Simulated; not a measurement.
# Pd12Y4, r2SCAN: a self-consistent calculation at fixed positions

Program: an electronic-structure code (development build), plane waves with its own PAW datasets. The cell is a slab in vacuum. It was generated, and needn't be a real material.

## Input

Lengths are in Å, energies in eV and positions fractional. Keys for the starting density, mixing and convergence are left out.

```yaml
crystal:
  lattice:
    - [4.187069, 0.0, 0.0]
    - [-0.076096, -4.091265, 0.0]
    - [0.0, 0.0, 28.326285]
  atoms:
    - { symbol: Pd, position: [0.994762, 0.49488, 0.109627] }
    - { symbol: Pd, position: [0.994441, 0.455963, 0.254851] }
    - { symbol: Pd, position: [0.985476, 0.430167, 0.392319] }
    - { symbol: Pd, position: [0.946348, 0.411176, 0.542359] }
    - { symbol: Pd, position: [0.507139, 0.476569, 0.035103] }
    - { symbol: Pd, position: [0.50218, 0.46217, 0.182236] }
    - { symbol: Pd, position: [0.47753, 0.42838, 0.323914] }
    - { symbol: Pd, position: [0.474286, 0.439653, 0.466474] }
    - { symbol: Pd, position: [0.492492, 0.002157, 0.105811] }
    - { symbol: Pd, position: [0.472006, 0.962857, 0.253012] }
    - { symbol: Pd, position: [0.483419, 0.934576, 0.39706] }
    - { symbol: Pd, position: [0.431815, 0.913578, 0.542877] }
    - { symbol: "Y", position: [0.988835, 0.995738, 0.036242] }
    - { symbol: "Y", position: [0.981991, 0.97537, 0.178427] }
    - { symbol: "Y", position: [0.988066, 0.964267, 0.326135] }
    - { symbol: "Y", position: [0.956765, 0.920158, 0.466549] }
kpoints:
  mp_grid: { grid: [4, 5, 1], shift: [0.5, 0.0, 0.0] }
magnetization:
  spin_polarized: false
scf:
  occupations: { method: fermi_dirac }
  lower_state_search: "off"
hamiltonian:
  pseudopotentials: { kind: paw }
  xc: r2scan
basis:
  ecutwfc: 500
```

## Result

- Free energy: -99277.9693 eV per cell, -6204.8731 eV per atom (its zero depends on the PAW datasets)
- Energy extrapolated to zero smearing: -99277.8518 eV per cell
- Valence electrons: 260
- k-points at the start of the run: 10
- Spin: not polarised

Electrons near each atom are the smooth valence density's integral over a sphere (radii in Å: Pd 1.40, Y 1.40). The spheres may overlap, only waves up to 11 Å⁻¹ are summed, and the values aren't ionic charges.

| Atom | Electrons |
|---|---|
| Pd 1 | 17.37 |
| Pd 2 | 17.36 |
| Pd 3 | 17.41 |
| Pd 4 | 17.13 |
| Pd 5 | 17.29 |
| Pd 6 | 17.34 |
| Pd 7 | 17.39 |
| Pd 8 | 17.32 |
| Pd 9 | 17.36 |
| Pd 10 | 17.35 |
| Pd 11 | 17.39 |
| Pd 12 | 17.12 |
| Y 13 | 8.85 |
| Y 14 | 8.97 |
| Y 15 | 9.05 |
| Y 16 | 8.94 |

Long-wave Fourier components of the smooth valence density, as its integral over the cell times exp(-iG·r), in electrons:

| h k l | d, Å | Re | Im |
|---|---|---|---|
| 0 0 1 | 28.326 | -36.8 | -135 |
| 0 0 2 | 14.163 | 27.6 | -16.0 |
| 0 0 3 | 9.442 | -22.8 | -24.6 |
| 0 0 4 | 7.082 | 11.0 | -30.6 |
| 0 0 5 | 5.665 | -9.59 | -0.08 |
| 0 0 6 | 4.721 | -15.9 | -28.6 |
| 1 0 0 | 4.186 | -28.1 | -3.29 |
| 1 0 1 | 4.141 | -2.56 | 19.0 |
| 1 0 -1 | 4.141 | 1.64 | -11.5 |
| 0 1 0 | 4.091 | -26.4 | -12.4 |
| 0 1 1 | 4.049 | -8.65 | 15.9 |
| 0 1 -1 | 4.049 | 7.97 | -13.9 |
| 0 0 7 | 4.047 | 8.93 | 27.0 |
| 1 0 2 | 4.015 | -3.12 | 1.59 |

This state isn't known to be the ground state.
